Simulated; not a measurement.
# SiCs2F6, HSE06: a self-consistent calculation at fixed positions

Program: an electronic-structure code (development build), plane waves with its own PAW datasets. The cell is strained, with displaced atoms. It was generated, and needn't be a real material.

## Input

Lengths are in Å, energies in eV and positions fractional. Keys for the starting density, mixing and convergence are left out.

```yaml
crystal:
  lattice:
    - [-0.006505, 4.565652, 4.45477]
    - [4.417476, 0.033083, 4.415182]
    - [4.435688, 4.544276, 0.014871]
  atoms:
    - { symbol: Si, position: [0.985366, 0.968353, 0.03061] }
    - { symbol: Cs, position: [0.230798, 0.244018, 0.248112] }
    - { symbol: Cs, position: [0.757129, 0.741697, 0.766773] }
    - { symbol: F, position: [0.819401, 0.209414, 0.19548] }
    - { symbol: F, position: [0.212384, 0.807733, 0.209146] }
    - { symbol: F, position: [0.213343, 0.780646, 0.812221] }
    - { symbol: F, position: [0.788793, 0.185878, 0.801383] }
    - { symbol: F, position: [0.201306, 0.224396, 0.774194] }
    - { symbol: F, position: [0.778436, 0.786034, 0.189645] }
kpoints:
  mp_grid: { grid: [2, 2, 2], shift: [0, 0, 0] }
magnetization:
  spin_polarized: false
scf:
  occupations: { method: fermi_dirac }
hamiltonian:
  pseudopotentials: { kind: paw }
  xc: hse06
basis:
  ecutwfc: 420
```

## Result

The hybrid ran on the mesh above. Its free energy and density were then corrected to a 4×4×4 mesh, by adding the change that a PBE run showed between the two meshes.

- Free energy: -16846.3083 eV per cell, -1871.8120 eV per atom (its zero depends on the PAW datasets)
- Valence electrons: 64
- k-points at the start of the run: 8
- Spin: not polarised

Electrons near each atom are the smooth valence density's integral over a sphere (radii in Å: Si 1.40, Cs 1.40, F 0.96). The spheres may overlap, only waves up to 11 Å⁻¹ are summed, and the values aren't ionic charges.

| Atom | Electrons |
|---|---|
| Si 1 | 4.81 |
| Cs 2 | 6.70 |
| Cs 3 | 6.70 |
| F 4 | 6.74 |
| F 5 | 6.73 |
| F 6 | 6.75 |
| F 7 | 6.72 |
| F 8 | 6.70 |
| F 9 | 6.77 |

Long-wave Fourier components of the smooth valence density, as its integral over the cell times exp(-iG·r), in electrons:

| h k l | d, Å | Re | Im |
|---|---|---|---|
| 1 0 0 | 5.181 | 13.6 | -0.13 |
| 1 1 1 | 5.170 | 7.98 | 0.03 |
| 0 0 1 | 5.148 | 14.6 | -0.08 |
| 0 1 0 | 5.120 | 12.3 | 0.33 |
| 1 0 1 | 4.538 | 5.45 | 0.98 |
| 0 1 1 | 4.430 | 6.12 | 0.83 |
| 1 1 0 | 4.427 | 4.94 | -1.43 |
| 2 1 1 | 3.188 | -2.19 | -3.52 |
| 1 1 2 | 3.174 | -0.99 | 4.37 |
| 1 -1 0 | 3.166 | 0.10 | 2.47 |
| 0 1 -1 | 3.150 | -0.31 | 2.54 |
| 1 0 -1 | 3.140 | 0.23 | 2.28 |
| 1 2 1 | 3.123 | -2.23 | 0.27 |
| 2 1 2 | 2.734 | -0.33 | 0.20 |

This state isn't known to be the ground state.
